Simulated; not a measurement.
# SbMn2Na3O6, a composed functional: a self-consistent calculation at fixed positions

Program: an electronic-structure code (development build), plane waves with its own PAW datasets. The cell is a known structure type with other elements put in, then strained and with its atoms displaced. It was generated, and needn't be a real material.

## Input

Lengths are in Å, energies in eV and positions fractional. Keys for the starting density, mixing and convergence are left out.

```yaml
crystal:
  lattice:
    - [2.76029, 4.61954, 0.02599]
    - [2.727889, -4.600817, -0.101937]
    - [1.911582, -0.0683, -5.60324]
  atoms:
    - { symbol: Sb, position: [0.05742, 0.029908, 0.953193] }
    - { symbol: Mn, position: [0.650891, 0.330944, 0.005278] }
    - { symbol: Mn, position: [0.319631, 0.651428, 0.026699] }
    - { symbol: Na, position: [0.435225, 0.476081, 0.479658] }
    - { symbol: Na, position: [0.821778, 0.175762, 0.4804] }
    - { symbol: Na, position: [0.139816, 0.847473, 0.474103] }
    - { symbol: O, position: [0.627933, 0.970872, 0.212745] }
    - { symbol: O, position: [0.982171, 0.346846, 0.821382] }
    - { symbol: O, position: [0.398549, 0.0566, 0.793245] }
    - { symbol: O, position: [0.97521, 0.629065, 0.238998] }
    - { symbol: O, position: [0.719614, 0.730936, 0.764451] }
    - { symbol: O, position: [0.235664, 0.252002, 0.244893] }
kpoints:
  mp_grid: { grid: [4, 4, 3], shift: [0.0, 0.0, 0.5] }
magnetization:
  spin_polarized: false
scf:
  occupations: { method: fermi_dirac }
  lower_state_search: "off"
hamiltonian:
  pseudopotentials: { kind: paw }
  xc: { exchange: rpw86, correlation: lyp }
basis:
  ecutwfc: 420
```

## Result

- Free energy: -22310.0454 eV per cell, -1859.1705 eV per atom (its zero depends on the PAW datasets)
- Energy extrapolated to zero smearing: -22309.8621 eV per cell
- Valence electrons: 108
- k-points at the start of the run: 26
- Spin: not polarised

Electrons near each atom are the smooth valence density's integral over a sphere (radii in Å: Sb 1.40, Mn 1.40, Na 1.40, O 0.95). The spheres may overlap, only waves up to 11 Å⁻¹ are summed, and the values aren't ionic charges.

| Atom | Electrons |
|---|---|
| Sb 1 | 13.52 |
| Mn 2 | 14.67 |
| Mn 3 | 14.45 |
| Na 4 | 8.51 |
| Na 5 | 8.61 |
| Na 6 | 8.74 |
| O 7 | 5.60 |
| O 8 | 5.73 |
| O 9 | 5.76 |
| O 10 | 5.64 |
| O 11 | 5.58 |
| O 12 | 5.68 |

Long-wave Fourier components of the smooth valence density, as its integral over the cell times exp(-iG·r), in electrons:

| h k l | d, Å | Re | Im |
|---|---|---|---|
| 0 0 1 | 5.575 | 20.4 | -3.13 |
| 1 -1 0 | 4.609 | -1.29 | -1.16 |
| 1 0 0 | 4.539 | 1.33 | -5.03 |
| 0 1 0 | 4.479 | 0.94 | -5.89 |
| 0 1 1 | 4.166 | -0.21 | 1.64 |
| 1 0 1 | 4.136 | -7.33 | -0.83 |
| 1 -1 -1 | 3.601 | -6.36 | -5.32 |
| 1 -1 1 | 3.505 | -1.64 | 2.20 |
| 1 0 -1 | 3.116 | 0.84 | -2.60 |
| 0 1 -1 | 3.065 | -3.70 | -5.74 |
| 0 0 2 | 2.787 | 21.6 | 9.52 |
| 0 1 2 | 2.776 | 0.72 | 1.57 |
| 1 0 2 | 2.745 | -1.74 | 2.90 |
| 1 1 1 | 2.720 | 16.7 | -7.66 |

This state isn't known to be the ground state.
